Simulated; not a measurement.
# Be6La2, a composed functional: a self-consistent calculation at fixed positions

Program: an electronic-structure code (development build), plane waves with its own PAW datasets. The cell is a known structure type with other elements put in, at an estimated volume. It was generated, and needn't be a real material.

## Input

Lengths are in Å, energies in eV and positions fractional. Keys for the starting density, mixing and convergence are left out.

```yaml
crystal:
  lattice:
    - [0.0, 3.989456, 0.0]
    - [3.989456, 0.0, 0.0]
    - [1.994728, 1.994728, -8.605236]
  atoms:
    - { symbol: Be, position: [0.5, 0.0, 0.0] }
    - { symbol: Be, position: [0.0, 0.5, 0.0] }
    - { symbol: Be, position: [0.75, 0.25, 0.5] }
    - { symbol: Be, position: [0.25, 0.75, 0.5] }
    - { symbol: Be, position: [0.3751, 0.3751, 0.2498] }
    - { symbol: Be, position: [0.6249, 0.6249, 0.7502] }
    - { symbol: La, position: [0.1191, 0.1191, 0.7618] }
    - { symbol: La, position: [0.8809, 0.8809, 0.2382] }
kpoints:
  mp_grid: { grid: [5, 5, 2], shift: [0.5, 0.5, 0.5] }
magnetization:
  spin_polarized: false
scf:
  occupations: { method: fermi_dirac }
  lower_state_search: "off"
hamiltonian:
  pseudopotentials: { kind: paw }
  xc: { exchange: rpbe, correlation: pbe }
basis:
  ecutwfc: 420
```

## Result

- Free energy: -13075.1641 eV per cell, -1634.3955 eV per atom (its zero depends on the PAW datasets)
- Energy extrapolated to zero smearing: -13075.0865 eV per cell
- Valence electrons: 34
- k-points at the start of the run: 15
- Spin: not polarised

Electrons near each atom are the smooth valence density's integral over a sphere (radii in Å: Be 1.31, La 1.40). The spheres may overlap, only waves up to 11 Å⁻¹ are summed, and the values aren't ionic charges.

| Atom | Electrons |
|---|---|
| Be 1 | 1.56 |
| Be 2 | 1.56 |
| Be 3 | 1.45 |
| Be 4 | 1.45 |
| Be 5 | 1.58 |
| Be 6 | 1.58 |
| La 7 | 8.42 |
| La 8 | 8.42 |

Long-wave Fourier components of the smooth valence density, as its integral over the cell times exp(-iG·r), in electrons:

| h k l | d, Å | Re | Im |
|---|---|---|---|
| 0 0 1 | 8.605 | 1.49 | 0.00 |
| 0 0 2 | 4.303 | -10.7 | 0.00 |
| 0 1 0 | 3.886 | 7.20 | 0.00 |
| 0 1 1 | 3.886 | 7.20 | 0.00 |
| 1 0 0 | 3.886 | 7.20 | 0.00 |
| 1 0 1 | 3.886 | 7.20 | 0.00 |
| 0 1 2 | 3.275 | -4.80 | 0.00 |
| 0 1 -1 | 3.275 | -4.80 | 0.00 |
| 1 0 2 | 3.275 | -4.80 | 0.00 |
| 1 0 -1 | 3.275 | -4.80 | 0.00 |
| 0 0 3 | 2.868 | -1.52 | 0.00 |
| 1 1 1 | 2.821 | 6.35 | 0.00 |
| 1 -1 0 | 2.821 | 6.35 | 0.00 |
| 1 1 0 | 2.681 | 0.50 | 0.00 |

This state isn't known to be the ground state.
